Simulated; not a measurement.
# BrTl2F4Yb, a composed functional: a self-consistent calculation at fixed positions

Program: an electronic-structure code (development build), plane waves with its own PAW datasets. The cell is a known structure type with other elements put in, then strained and with its atoms displaced. It was generated, and needn't be a real material.

## Input

Lengths are in Å, energies in eV and positions fractional. Keys for the starting density, mixing and convergence are left out.

```yaml
crystal:
  lattice:
    - [3.767863, -0.016049, -0.033138]
    - [-0.016049, 3.788259, -0.016376]
    - [-0.078607, -0.038845, 8.993768]
  atoms:
    - { symbol: Br, position: [0.044612, 0.005672, 0.514916] }
    - { symbol: Tl, position: [0.492927, 0.539073, 0.742948] }
    - { symbol: Tl, position: [0.471988, 0.502462, 0.255966] }
    - { symbol: F, position: [0.522117, 0.981725, 0.857877] }
    - { symbol: F, position: [0.006969, 0.505038, 0.865335] }
    - { symbol: F, position: [0.487639, 0.997943, 0.155994] }
    - { symbol: F, position: [0.986269, 0.483985, 0.163136] }
    - { symbol: Yb, position: [0.970693, 0.994188, 0.996441] }
kpoints:
  mp_grid: { grid: [5, 5, 2], shift: [0.5, 0.0, 0.0] }
magnetization:
  spin_polarized: false
scf:
  occupations: { method: fermi_dirac, width: 0.0551 }
  lower_state_search: standard
hamiltonian:
  pseudopotentials: { kind: paw }
  xc: { exchange: r2scan, correlation: pbe }
basis:
  ecutwfc: 500
```

## Result

- Free energy: -42751.3725 eV per cell, -5343.9216 eV per atom (its zero depends on the PAW datasets)
- Energy extrapolated to zero smearing: -42751.3336 eV per cell
- Valence electrons: 85
- k-points at the start of the run: 26
- Spin: not polarised

Electrons near each atom are the smooth valence density's integral over a sphere (radii in Å: Br 1.40, Tl 1.40, F 0.96, Yb 1.40). The spheres may overlap, only waves up to 11 Å⁻¹ are summed, and the values aren't ionic charges.

| Atom | Electrons |
|---|---|
| Br 1 | 6.07 |
| Tl 2 | 11.60 |
| Tl 3 | 11.66 |
| F 4 | 6.91 |
| F 5 | 6.87 |
| F 6 | 6.87 |
| F 7 | 6.89 |
| Yb 8 | 22.28 |

Long-wave Fourier components of the smooth valence density, as its integral over the cell times exp(-iG·r), in electrons:

| h k l | d, Å | Re | Im |
|---|---|---|---|
| 0 0 1 | 8.992 | 31.2 | 0.05 |
| 0 0 2 | 4.496 | -1.85 | 0.84 |
| 0 1 0 | 3.788 | 5.72 | 3.03 |
| 1 0 0 | 3.767 | 5.21 | 1.07 |
| 0 1 -1 | 3.502 | 17.8 | -0.24 |
| 1 0 -1 | 3.497 | 16.2 | 4.39 |
| 0 1 1 | 3.480 | 12.0 | 2.19 |
| 1 0 1 | 3.453 | 13.3 | 4.98 |
| 0 0 3 | 2.998 | -4.59 | 6.00 |
| 1 0 -2 | 2.913 | 32.7 | 2.85 |
| 0 1 -2 | 2.909 | 33.3 | -1.04 |
| 0 1 2 | 2.885 | 30.7 | -1.17 |
| 1 0 2 | 2.863 | 30.8 | 4.12 |
| 1 -1 0 | 2.683 | 8.88 | 5.67 |

This state isn't known to be the ground state.
